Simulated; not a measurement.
# O6Li2I2S2K4, r2SCAN: a self-consistent calculation at fixed positions

Program: an electronic-structure code (development build), plane waves with its own PAW datasets. The cell is a stack of two films. It was generated, and needn't be a real material.

## Input

Lengths are in Å, energies in eV and positions fractional. Keys for the starting density, mixing and convergence are left out.

```yaml
crystal:
  lattice:
    - [5.201948, -0.020175, 0.010045]
    - [0.020773, -5.363705, -0.009377]
    - [0.025004, 0.022669, 12.988813]
  atoms:
    - { symbol: O, position: [0.742289, 0.2441, 0.184842] }
    - { symbol: O, position: [0.211426, 0.528515, 0.162964] }
    - { symbol: O, position: [0.729003, 0.577888, 0.027991] }
    - { symbol: O, position: [0.252269, 0.880079, 0.311912] }
    - { symbol: O, position: [0.770904, 0.590116, 0.344958] }
    - { symbol: O, position: [0.244294, 0.013909, 0.084234] }
    - { symbol: Li, position: [0.469715, 0.289867, 0.046681] }
    - { symbol: Li, position: [0.959133, 0.315974, 0.045773] }
    - { symbol: I, position: [0.054391, 0.787175, 0.175338] }
    - { symbol: I, position: [0.556731, 0.314032, 0.312865] }
    - { symbol: S, position: [0.908113, 0.492311, 0.604109] }
    - { symbol: S, position: [0.375736, 0.99417, 0.8957] }
    - { symbol: K, position: [0.906674, 0.012224, 0.488992] }
    - { symbol: K, position: [0.390713, 0.567958, 0.740417] }
    - { symbol: K, position: [0.41101, 0.54934, 0.476949] }
    - { symbol: K, position: [0.88775, 0.035018, 0.767029] }
kpoints:
  mp_grid: { grid: [4, 4, 2], shift: [0.0, 0.5, 0.0] }
magnetization:
  spin_polarized: false
scf:
  occupations: { method: methfessel_paxton, width: 0.0836 }
  lower_state_search: "off"
hamiltonian:
  pseudopotentials: { kind: paw }
  xc: r2scan
basis:
  ecutwfc: 500
```

## Result

- Free energy: -26851.4252 eV per cell, -1678.2141 eV per atom (its zero depends on the PAW datasets)
- Energy extrapolated to zero smearing: -26851.4224 eV per cell
- Valence electrons: 124
- k-points at the start of the run: 16
- Spin: not polarised

Electrons near each atom are the smooth valence density's integral over a sphere (radii in Å: O 0.95, Li 1.40, I 1.40, S 1.32, K 1.40). The spheres may overlap, only waves up to 11 Å⁻¹ are summed, and the values aren't ionic charges.

| Atom | Electrons |
|---|---|
| O 1 | 5.58 |
| O 2 | 5.99 |
| O 3 | 5.41 |
| O 4 | 5.52 |
| O 5 | 5.64 |
| O 6 | 5.60 |
| Li 7 | 2.97 |
| Li 8 | 3.10 |
| I 9 | 15.98 |
| I 10 | 15.34 |
| S 11 | 5.29 |
| S 12 | 5.08 |
| K 13 | 7.86 |
| K 14 | 7.85 |
| K 15 | 7.98 |
| K 16 | 7.84 |

Long-wave Fourier components of the smooth valence density, as its integral over the cell times exp(-iG·r), in electrons:

| h k l | d, Å | Re | Im |
|---|---|---|---|
| 0 0 1 | 12.989 | 0.82 | -34.0 |
| 0 0 2 | 6.494 | -16.8 | -6.99 |
| 0 1 0 | 5.364 | -8.65 | 3.67 |
| 1 0 0 | 5.202 | 1.68 | 0.29 |
| 0 1 -1 | 4.964 | 8.71 | -3.56 |
| 0 1 1 | 4.951 | 8.32 | 8.22 |
| 1 0 1 | 4.835 | 3.57 | -8.57 |
| 1 0 -1 | 4.822 | 6.59 | -8.49 |
| 0 0 3 | 4.330 | -6.35 | -11.0 |
| 0 1 -2 | 4.143 | -7.71 | -4.93 |
| 0 1 2 | 4.128 | 7.22 | 3.73 |
| 1 0 2 | 4.068 | -6.10 | -20.1 |
| 1 0 -2 | 4.052 | 7.30 | 25.6 |
| 1 1 0 | 3.749 | 33.4 | 10.1 |

This state isn't known to be the ground state.
